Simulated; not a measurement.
# O7BaNi2Li2, r2SCAN: a self-consistent calculation at fixed positions

Program: an electronic-structure code (development build), plane waves with its own PAW datasets. The cell is a known structure type with other elements put in, at an estimated volume. It was generated, and needn't be a real material.

## Input

Lengths are in Å, energies in eV and positions fractional. Keys for the starting density, mixing and convergence are left out.

```yaml
crystal:
  lattice:
    - [-2.74626067, 2.74989374, 0.0]
    - [2.74626067, 0.0, 8.84229257]
    - [2.74626067, 2.74989374, 0.0]
  atoms:
    - { symbol: O, position: [0.2855, 0.571, 0.7145] }
    - { symbol: O, position: [0.7145, 0.429, 0.2855] }
    - { symbol: Ba, position: [0.0, 0.0, 0.0] }
    - { symbol: O, position: [0.5, 0.0, 0.5] }
    - { symbol: Ni, position: [0.38456, 0.76912, 0.61544] }
    - { symbol: Ni, position: [0.61544, 0.23088, 0.38456] }
    - { symbol: Li, position: [0.25, 0.5, 0.25] }
    - { symbol: Li, position: [0.75, 0.5, 0.75] }
    - { symbol: O, position: [0.1073, 0.2146, 0.3927] }
    - { symbol: O, position: [0.3927, 0.7854, 0.1073] }
    - { symbol: O, position: [0.8927, 0.7854, 0.6073] }
    - { symbol: O, position: [0.6073, 0.2146, 0.8927] }
kpoints:
  mp_grid: { grid: [5, 2, 5], shift: [0.0, 0.5, 0.0] }
magnetization:
  spin_polarized: false
scf:
  occupations: { method: fermi_dirac }
  lower_state_search: "off"
hamiltonian:
  pseudopotentials: { kind: paw }
  xc: r2scan
basis:
  ecutwfc: 500
```

## Result

- Free energy: -22041.4280 eV per cell, -1836.7857 eV per atom (its zero depends on the PAW datasets)
- Energy extrapolated to zero smearing: -22041.1648 eV per cell
- Valence electrons: 94
- k-points at the start of the run: 15
- Spin: not polarised

Electrons near each atom are the smooth valence density's integral over a sphere (radii in Å: O 0.95, Ba 1.40, Ni 1.38, Li 1.40). The spheres may overlap, only waves up to 11 Å⁻¹ are summed, and the values aren't ionic charges.

| Atom | Electrons |
|---|---|
| O 1 | 5.63 |
| O 2 | 5.63 |
| Ba 3 | 7.44 |
| O 4 | 5.58 |
| Ni 5 | 18.52 |
| Ni 6 | 18.52 |
| Li 7 | 3.28 |
| Li 8 | 3.28 |
| O 9 | 5.55 |
| O 10 | 5.55 |
| O 11 | 5.55 |
| O 12 | 5.55 |

Long-wave Fourier components of the smooth valence density, as its integral over the cell times exp(-iG·r), in electrons:

| h k l | d, Å | Re | Im |
|---|---|---|---|
| 0 1 0 | 8.842 | 7.71 | 0.00 |
| 0 2 0 | 4.421 | -26.5 | 0.00 |
| 0 0 1 | 3.796 | -24.1 | 0.00 |
| 0 1 1 | 3.796 | -24.1 | 0.00 |
| 1 0 0 | 3.796 | -24.1 | 0.00 |
| 1 -1 0 | 3.796 | -24.1 | 0.00 |
| 0 1 -1 | 3.245 | 20.8 | 0.00 |
| 0 2 1 | 3.245 | 20.8 | 0.00 |
| 1 1 0 | 3.245 | 20.8 | 0.00 |
| 1 -2 0 | 3.245 | 20.8 | 0.00 |
| 0 3 0 | 2.947 | -18.1 | 0.00 |
| 1 0 1 | 2.750 | 20.7 | 0.00 |
| 1 -1 -1 | 2.746 | 20.7 | 0.00 |
| 1 1 1 | 2.626 | 2.23 | 0.00 |

This state isn't known to be the ground state.
